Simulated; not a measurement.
# SrO5GeTe, PBE with spin-orbit coupling: a self-consistent calculation at fixed positions

Program: an electronic-structure code (development build), plane waves with its own PAW datasets. The cell is a crystal's, with a point defect. It was generated, and needn't be a real material.

## Input

Lengths are in Å, energies in eV and positions fractional. Keys for the starting density, mixing and convergence are left out.

```yaml
crystal:
  lattice:
    - [2.626558, 4.473998, 0.053888]
    - [-2.364611, 4.322763, 0.0311]
    - [0.02431, 0.052345, 5.454365]
  atoms:
    - { symbol: Sr, position: [0.980853, 0.026142, 0.989722] }
    - { symbol: O, position: [0.407705, 0.597293, 0.332242] }
    - { symbol: O, position: [0.989793, 0.384295, 0.307457] }
    - { symbol: O, position: [0.621639, 0.999917, 0.313144] }
    - { symbol: O, position: [0.997276, 0.636709, 0.710669] }
    - { symbol: O, position: [0.610045, 0.408051, 0.693881] }
    - { symbol: Ge, position: [0.667772, 0.686745, 0.50763] }
    - { symbol: Te, position: [0.328748, 0.345373, 0.524197] }
kpoints:
  mp_grid: { grid: [4, 4, 4], shift: [0.5, 0.0, 0.5] }
magnetization:
  noncollinear: true
  spin_orbit: true
scf:
  occupations: { method: fermi_dirac }
hamiltonian:
  pseudopotentials: { kind: paw_fr }
  xc: pbe
basis:
  ecutwfc: 420
```

## Result

- Free energy: -17658.8464 eV per cell, -2207.3558 eV per atom (its zero depends on the PAW datasets)
- Energy extrapolated to zero smearing: -17658.8464 eV per cell
- Valence electrons: 70
- k-points at the start of the run: 32
- Spin: spinor wavefunctions, with every site's spin moment under 0.01 μB

Electrons near each atom are the smooth valence density's integral over a sphere (radii in Å: Sr 1.40, O 0.95, Ge 1.40, Te 1.40). The spheres may overlap, only waves up to 11 Å⁻¹ are summed, and the values aren't ionic charges.

| Atom | Electrons |
|---|---|
| Sr 1 | 8.00 |
| O 2 | 5.87 |
| O 3 | 5.72 |
| O 4 | 5.83 |
| O 5 | 5.82 |
| O 6 | 5.85 |
| Ge 7 | 14.46 |
| Te 8 | 15.38 |

Long-wave Fourier components of the smooth valence density, as its integral over the cell times exp(-iG·r), in electrons:

| h k l | d, Å | Re | Im |
|---|---|---|---|
| 0 0 1 | 5.454 | -27.6 | -1.59 |
| 1 0 0 | 4.451 | -6.39 | 4.76 |
| 1 1 0 | 4.392 | -6.33 | 4.36 |
| 0 1 0 | 4.228 | -15.3 | 0.16 |
| 1 0 1 | 3.477 | 16.1 | 2.30 |
| 1 1 1 | 3.453 | 11.3 | 1.06 |
| 1 0 -1 | 3.420 | 17.8 | -3.16 |
| 1 1 -1 | 3.389 | 19.6 | -4.58 |
| 0 1 1 | 3.345 | 17.2 | -7.22 |
| 0 1 -1 | 3.338 | 18.6 | 3.07 |
| 0 0 2 | 2.727 | 5.85 | 1.68 |
| 2 1 0 | 2.593 | 9.09 | -4.26 |
| 1 -1 0 | 2.492 | 13.8 | 4.76 |
| 1 2 0 | 2.461 | 9.42 | -0.41 |

This state isn't known to be the ground state.
